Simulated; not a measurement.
# Pd4Ge4, r2SCAN: a self-consistent calculation at fixed positions

Program: an electronic-structure code (development build), plane waves with its own PAW datasets. The cell is disordered. It was generated, and needn't be a real material.

## Input

Lengths are in Å, energies in eV and positions fractional. Keys for the starting density, mixing and convergence are left out.

```yaml
crystal:
  lattice:
    - [4.69798, 0.402706, -0.103781]
    - [0.890567, 5.385789, -0.313642]
    - [0.577007, 0.660283, 5.526125]
  atoms:
    - { symbol: Pd, position: [0.52217, 0.500365, 0.560371] }
    - { symbol: Pd, position: [0.904988, 0.671605, 0.234894] }
    - { symbol: Pd, position: [0.566395, 0.27805, 0.125032] }
    - { symbol: Pd, position: [0.26305, 0.956868, 0.352156] }
    - { symbol: Ge, position: [0.991032, 0.592761, 0.776416] }
    - { symbol: Ge, position: [0.477226, 0.740181, 0.952991] }
    - { symbol: Ge, position: [0.269473, 0.153644, 0.75993] }
    - { symbol: Ge, position: [0.810766, 0.043779, 0.666569] }
kpoints:
  mp_grid: { grid: [4, 4, 3], shift: [0.0, 0.0, 0.0] }
magnetization:
  spin_polarized: false
scf:
  occupations: { method: fermi_dirac, width: 0.1035 }
  lower_state_search: "off"
hamiltonian:
  pseudopotentials: { kind: paw }
  xc: r2scan
basis:
  ecutwfc: 500
```

## Result

- Free energy: -45153.2580 eV per cell, -5644.1572 eV per atom (its zero depends on the PAW datasets)
- Energy extrapolated to zero smearing: -45153.1983 eV per cell
- Valence electrons: 128
- k-points at the start of the run: 26
- Spin: not polarised

Electrons near each atom are the smooth valence density's integral over a sphere (radii in Å: Pd 1.40, Ge 1.40). The spheres may overlap, only waves up to 11 Å⁻¹ are summed, and the values aren't ionic charges.

| Atom | Electrons |
|---|---|
| Pd 1 | 17.43 |
| Pd 2 | 17.25 |
| Pd 3 | 17.19 |
| Pd 4 | 17.32 |
| Ge 5 | 13.11 |
| Ge 6 | 13.12 |
| Ge 7 | 13.22 |
| Ge 8 | 13.09 |

Long-wave Fourier components of the smooth valence density, as its integral over the cell times exp(-iG·r), in electrons:

| h k l | d, Å | Re | Im |
|---|---|---|---|
| 0 0 1 | 5.563 | -3.01 | 4.94 |
| 0 1 0 | 5.289 | -2.93 | 8.07 |
| 1 0 0 | 4.557 | -14.1 | -0.14 |
| 1 1 0 | 3.959 | 1.47 | 0.67 |
| 0 1 1 | 3.945 | 3.34 | 0.29 |
| 0 1 -1 | 3.731 | -12.2 | 3.06 |
| 1 0 1 | 3.662 | -3.24 | 7.00 |
| 1 0 -1 | 3.403 | -6.69 | 0.46 |
| 1 1 1 | 3.402 | -12.8 | 1.22 |
| 1 -1 0 | 3.101 | 5.88 | -29.3 |
| 1 1 -1 | 3.075 | -11.1 | 6.45 |
| 0 0 2 | 2.782 | -20.8 | -8.83 |
| 1 -1 1 | 2.729 | -35.9 | 9.68 |
| 1 -1 -1 | 2.688 | 13.1 | -5.88 |

This state isn't known to be the ground state.
